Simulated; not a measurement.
# InCs2Cl6Mo, PBE: a self-consistent calculation at fixed positions

Program: an electronic-structure code (development build), plane waves with its own PAW datasets. The cell is a known structure type with other elements put in, then strained and with its atoms displaced. It was generated, and needn't be a real material.

## Input

Lengths are in Å, energies in eV and positions fractional. Keys for the starting density, mixing and convergence are left out.

```yaml
crystal:
  lattice:
    - [0.022269, 5.139151, 5.073548]
    - [5.026984, 0.07885, 5.016967]
    - [5.219292, 5.274877, -0.113458]
  atoms:
    - { symbol: In, position: [0.501967, 0.503651, 0.496894] }
    - { symbol: Cs, position: [0.251077, 0.254697, 0.244925] }
    - { symbol: Cs, position: [0.756018, 0.7462, 0.750938] }
    - { symbol: Cl, position: [0.73976, 0.256169, 0.267351] }
    - { symbol: Cl, position: [0.263241, 0.737295, 0.25605] }
    - { symbol: Cl, position: [0.262022, 0.740483, 0.735415] }
    - { symbol: Cl, position: [0.73801, 0.255898, 0.739713] }
    - { symbol: Cl, position: [0.261289, 0.260721, 0.73842] }
    - { symbol: Cl, position: [0.742543, 0.742205, 0.255399] }
    - { symbol: Mo, position: [0.998145, 0.005136, 0.997013] }
kpoints:
  mp_grid: { grid: [3, 3, 3], shift: [0.0, 0.0, 0.0] }
magnetization:
  spin_polarized: false
scf:
  occupations: { method: fermi_dirac }
  lower_state_search: "off"
hamiltonian:
  pseudopotentials: { kind: paw }
  xc: pbe
basis:
  ecutwfc: 420
```

## Result

- Free energy: -28381.7590 eV per cell, -2838.1759 eV per atom (its zero depends on the PAW datasets)
- Energy extrapolated to zero smearing: -28381.5637 eV per cell
- Valence electrons: 87
- k-points at the start of the run: 14
- Spin: not polarised

Electrons near each atom are the smooth valence density's integral over a sphere (radii in Å: In 1.40, Cs 1.40, Cl 1.28, Mo 1.40). The spheres may overlap, only waves up to 11 Å⁻¹ are summed, and the values aren't ionic charges.

| Atom | Electrons |
|---|---|
| In 1 | 11.67 |
| Cs 2 | 6.69 |
| Cs 3 | 6.69 |
| Cl 4 | 6.28 |
| Cl 5 | 6.27 |
| Cl 6 | 6.28 |
| Cl 7 | 6.27 |
| Cl 8 | 6.28 |
| Cl 9 | 6.28 |
| Mo 10 | 12.29 |

Long-wave Fourier components of the smooth valence density, as its integral over the cell times exp(-iG·r), in electrons:

| h k l | d, Å | Re | Im |
|---|---|---|---|
| 0 0 1 | 6.090 | -1.34 | 0.00 |
| 1 1 1 | 5.912 | -1.81 | 0.12 |
| 1 0 0 | 5.880 | -1.42 | 0.28 |
| 0 1 0 | 5.793 | -1.47 | -0.14 |
| 1 0 1 | 5.164 | 20.9 | 0.34 |
| 0 1 1 | 5.107 | 20.9 | 0.18 |
| 1 1 0 | 5.100 | 20.8 | 0.19 |
| 1 1 2 | 3.709 | 17.7 | 0.07 |
| 1 0 -1 | 3.669 | 17.5 | -0.54 |
| 0 1 -1 | 3.647 | 17.3 | -0.62 |
| 2 1 1 | 3.611 | 17.2 | -0.63 |
| 1 -1 0 | 3.558 | 17.0 | 0.67 |
| 1 2 1 | 3.550 | 16.9 | -0.27 |
| 1 0 2 | 3.162 | -0.04 | 0.23 |

This state isn't known to be the ground state.
